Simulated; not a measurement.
# SiCu2Se4Cd, PBE0: a self-consistent calculation at fixed positions

Program: an electronic-structure code (development build), plane waves with its own PAW datasets. The cell is a known structure type with other elements put in, at an estimated volume. It was generated, and needn't be a real material.

## Input

Lengths are in Å, energies in eV and positions fractional. Keys for the starting density, mixing and convergence are left out.

```yaml
crystal:
  lattice:
    - [0.0, 5.655393, 0.0]
    - [5.655393, 0.0, 0.0]
    - [2.827697, 2.827697, -5.43742]
  atoms:
    - { symbol: Si, position: [0.5, 0.5, 0.0] }
    - { symbol: Cu, position: [0.25, 0.75, 0.5] }
    - { symbol: Cu, position: [0.75, 0.25, 0.5] }
    - { symbol: Se, position: [0.4042, 0.4042, 0.7326] }
    - { symbol: Se, position: [0.5958, 0.1368, 0.2674] }
    - { symbol: Se, position: [0.8632, 0.8632, 0.7326] }
    - { symbol: Se, position: [0.1368, 0.5958, 0.2674] }
    - { symbol: Cd, position: [0.0, 0.0, 0.0] }
kpoints:
  mp_grid: { grid: [2, 2, 2], shift: [0, 0, 0] }
magnetization:
  spin_polarized: false
scf:
  occupations: { method: gaussian, width: 0.0892 }
hamiltonian:
  pseudopotentials: { kind: paw }
  xc: pbe0
basis:
  ecutwfc: 420
```

## Result

The hybrid ran on the mesh above. Its free energy and density were then corrected to a 4×4×4 mesh, by adding the change that a PBE run showed between the two meshes.

- Free energy: -44028.3055 eV per cell, -5503.5382 eV per atom (its zero depends on the PAW datasets)
- Valence electrons: 126
- k-points at the start of the run: 4
- Spin: not polarised

Electrons near each atom are the smooth valence density's integral over a sphere (radii in Å: Si 1.40, Cu 1.40, Se 1.40, Cd 1.40). The spheres may overlap, only waves up to 11 Å⁻¹ are summed, and the values aren't ionic charges.

| Atom | Electrons |
|---|---|
| Si 1 | 3.44 |
| Cu 2 | 18.76 |
| Cu 3 | 18.76 |
| Se 4 | 15.22 |
| Se 5 | 15.22 |
| Se 6 | 15.22 |
| Se 7 | 15.22 |
| Cd 8 | 18.76 |

Long-wave Fourier components of the smooth valence density, as the integral over the cell of the density times exp(-iG·r), in electrons:

| h k l | d, Å | Re | Im |
|---|---|---|---|
| 0 0 1 | 5.437 | -20.9 | 0.00 |
| 0 1 0 | 5.018 | 9.89 | 0.00 |
| 0 1 1 | 5.018 | 9.89 | 0.00 |
| 1 0 0 | 5.018 | 9.89 | 0.00 |
| 1 0 1 | 5.018 | 9.89 | 0.00 |
| 1 -1 0 | 3.999 | -14.3 | 0.00 |
| 1 1 1 | 3.999 | -14.3 | 0.00 |
| 1 1 2 | 3.221 | 45.3 | -44.5 |
| 1 -1 1 | 3.221 | 45.3 | 44.5 |
| 1 -1 -1 | 3.221 | 45.3 | -44.5 |
| 1 1 0 | 3.221 | 45.3 | 44.5 |
| 0 1 2 | 3.052 | 17.3 | 0.00 |
| 0 1 -1 | 3.052 | 17.3 | 0.00 |
| 1 0 2 | 3.052 | 17.3 | 0.00 |

This state isn't known to be the ground state.
